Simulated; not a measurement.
# Se8Al4Li4, PBE: a self-consistent calculation at fixed positions

Program: an electronic-structure code (development build), plane waves with its own PAW datasets. The cell matches entry 4321118 of the Crystallography Open Database, at 1.038 times its volume per atom.

## Input

Lengths are in Å, energies in eV and positions fractional. Keys for the starting density, mixing and convergence are left out.

```yaml
crystal:
  lattice:
    - [6.908347, 0.0, 0.0]
    - [0.0, 8.36944, 0.0]
    - [0.0, 0.0, 6.605395]
  atoms:
    - { symbol: Se, position: [0.0637, 0.1152, 0.6337] }
    - { symbol: Se, position: [0.9363, 0.8848, 0.1337] }
    - { symbol: Se, position: [0.4363, 0.6152, 0.1337] }
    - { symbol: Se, position: [0.5637, 0.3848, 0.6337] }
    - { symbol: Se, position: [0.406, 0.1371, 0.1131] }
    - { symbol: Se, position: [0.594, 0.8629, 0.6131] }
    - { symbol: Se, position: [0.094, 0.6371, 0.6131] }
    - { symbol: Se, position: [0.906, 0.3629, 0.1131] }
    - { symbol: Al, position: [0.0735, 0.1256, 0.0] }
    - { symbol: Al, position: [0.9265, 0.8744, 0.5] }
    - { symbol: Al, position: [0.4265, 0.6256, 0.5] }
    - { symbol: Al, position: [0.5735, 0.3744, 0.0] }
    - { symbol: Li, position: [0.0849, 0.6188, 0.003] }
    - { symbol: Li, position: [0.9151, 0.3812, 0.503] }
    - { symbol: Li, position: [0.4151, 0.1188, 0.503] }
    - { symbol: Li, position: [0.5849, 0.8812, 0.003] }
kpoints:
  mp_grid: { grid: [3, 2, 3], shift: [0.5, 0.0, 0.5] }
magnetization:
  spin_polarized: false
scf:
  occupations: { method: fermi_dirac }
  lower_state_search: "off"
hamiltonian:
  pseudopotentials: { kind: paw }
  xc: pbe
basis:
  ecutwfc: 420
```

## Result

- Free energy: -46738.9106 eV per cell, -2921.1819 eV per atom (its zero depends on the PAW datasets)
- Energy extrapolated to zero smearing: -46738.9106 eV per cell
- Valence electrons: 152
- k-points at the start of the run: 8
- Spin: not polarised

Electrons near each atom are the smooth valence density's integral over a sphere (radii in Å: Se 1.40, Al 1.40, Li 1.40). The spheres may overlap, only waves up to 11 Å⁻¹ are summed, and the values aren't ionic charges.

| Atom | Electrons |
|---|---|
| Se 1 | 15.17 |
| Se 2 | 15.17 |
| Se 3 | 15.17 |
| Se 4 | 15.17 |
| Se 5 | 15.16 |
| Se 6 | 15.16 |
| Se 7 | 15.16 |
| Se 8 | 15.16 |
| Al 9 | 2.21 |
| Al 10 | 2.21 |
| Al 11 | 2.21 |
| Al 12 | 2.21 |
| Li 13 | 2.72 |
| Li 14 | 2.72 |
| Li 15 | 2.72 |
| Li 16 | 2.72 |

Long-wave Fourier components of the smooth valence density, as its integral over the cell times exp(-iG·r), in electrons:

| h k l | d, Å | Re | Im |
|---|---|---|---|
| 1 1 0 | 5.328 | 6.49 | 0.00 |
| 1 -1 0 | 5.328 | 6.49 | 0.00 |
| 0 1 1 | 5.185 | 0.00 | -5.51 |
| 0 1 -1 | 5.185 | 0.00 | -5.51 |
| 0 2 0 | 4.185 | -0.84 | 0.00 |
| 1 1 1 | 4.147 | -0.84 | -2.34 |
| 1 1 -1 | 4.147 | 0.84 | -2.34 |
| 1 -1 1 | 4.147 | -0.84 | -2.34 |
| 1 -1 -1 | 4.147 | 0.84 | -2.34 |
| 1 2 0 | 3.579 | -51.0 | 0.00 |
| 1 -2 0 | 3.579 | 51.0 | 0.00 |
| 2 0 0 | 3.454 | 56.7 | 0.00 |
| 0 0 2 | 3.303 | 12.1 | -92.4 |
| 2 1 0 | 3.193 | 13.9 | 0.00 |

This state isn't known to be the ground state.
